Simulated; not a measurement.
# KF3Co, r2SCAN +U: a self-consistent calculation at fixed positions

Program: an electronic-structure code (development build), plane waves with its own PAW datasets. The cell is strained, with displaced atoms. It was generated, and needn't be a real material.

## Input

Lengths are in Å, energies in eV and positions fractional. Keys for the starting density, mixing and convergence are left out.

```yaml
crystal:
  lattice:
    - [4.189965, 0.002219, -0.0072]
    - [0.002219, 4.199567, 0.015139]
    - [-0.0072, 0.015139, 4.187589]
  atoms:
    - { symbol: K, position: [0.016649, 0.996935, 0.004225] }
    - { symbol: F, position: [0.014226, 0.502875, 0.496274] }
    - { symbol: F, position: [0.505554, 0.999871, 0.502729] }
    - { symbol: F, position: [0.50563, 0.497129, 0.008907] }
    - { symbol: Co, position: [0.49862, 0.497697, 0.501769], spin: 3.0 }
kpoints:
  mp_grid: { grid: [4, 4, 4], shift: [0.0, 0.5, 0.0] }
magnetization:
  spin_polarized: true
scf:
  occupations: { method: fermi_dirac }
hamiltonian:
  pseudopotentials: { kind: paw }
  xc: r2scan
  hubbard:
    projectors: atomic
    sites: [{ species: Co, l: d, u_eff: 1.28 }]
    double_counting: amf
basis:
  ecutwfc: 500
```

## Result

- Free energy: -9108.0795 eV per cell, -1821.6159 eV per atom (its zero depends on the PAW datasets)
- Energy extrapolated to zero smearing: -9108.0795 eV per cell
- Valence electrons: 47
- k-points at the start of the run: 32
- Spin: collinear
- Total spin moment of the cell: about 3.0 μB

Electrons near each atom are the smooth valence density's integral over a sphere (radii in Å: K 1.40, F 0.96, Co 1.39). The spheres may overlap, only waves up to 11 Å⁻¹ are summed, and the values aren't ionic charges. The spin moments are the program's own, from other spheres that don't overlap.

| Atom | Electrons | Spin moment, μB |
|---|---|---|
| K 1 | 7.78 | 0.00 |
| F 2 | 6.74 | 0.05 |
| F 3 | 6.73 | 0.05 |
| F 4 | 6.74 | 0.05 |
| Co 5 | 16.14 | 2.65 |

Eigenvalues of the Hubbard occupation matrices (spin up; spin down):

- Co 5 3d: 1.00 1.00 1.00 1.00 1.00; 0.05 0.13 0.13 1.00 1.00

Long-wave Fourier components of the smooth valence density, as its integral over the cell times exp(-iG·r), in electrons:

| h k l | d, Å | Re | Im |
|---|---|---|---|
| 0 1 0 | 4.199 | -13.9 | -0.07 |
| 1 0 0 | 4.190 | -14.0 | -0.92 |
| 0 0 1 | 4.188 | -13.9 | -0.41 |
| 0 1 1 | 2.976 | 11.8 | 0.34 |
| 1 1 0 | 2.968 | 11.8 | 0.55 |
| 1 0 -1 | 2.967 | 11.8 | 0.27 |
| 1 -1 0 | 2.965 | 11.7 | -0.39 |
| 1 0 1 | 2.957 | 11.8 | -0.10 |
| 0 1 -1 | 2.955 | 11.7 | -0.19 |
| 1 -1 -1 | 2.428 | 7.34 | -0.98 |
| 1 1 1 | 2.424 | 7.28 | -1.59 |
| 1 1 -1 | 2.418 | 7.30 | -1.14 |
| 1 -1 1 | 2.411 | 7.23 | -1.42 |
| 0 2 0 | 2.100 | 25.8 | 0.42 |

This state isn't known to be the ground state.
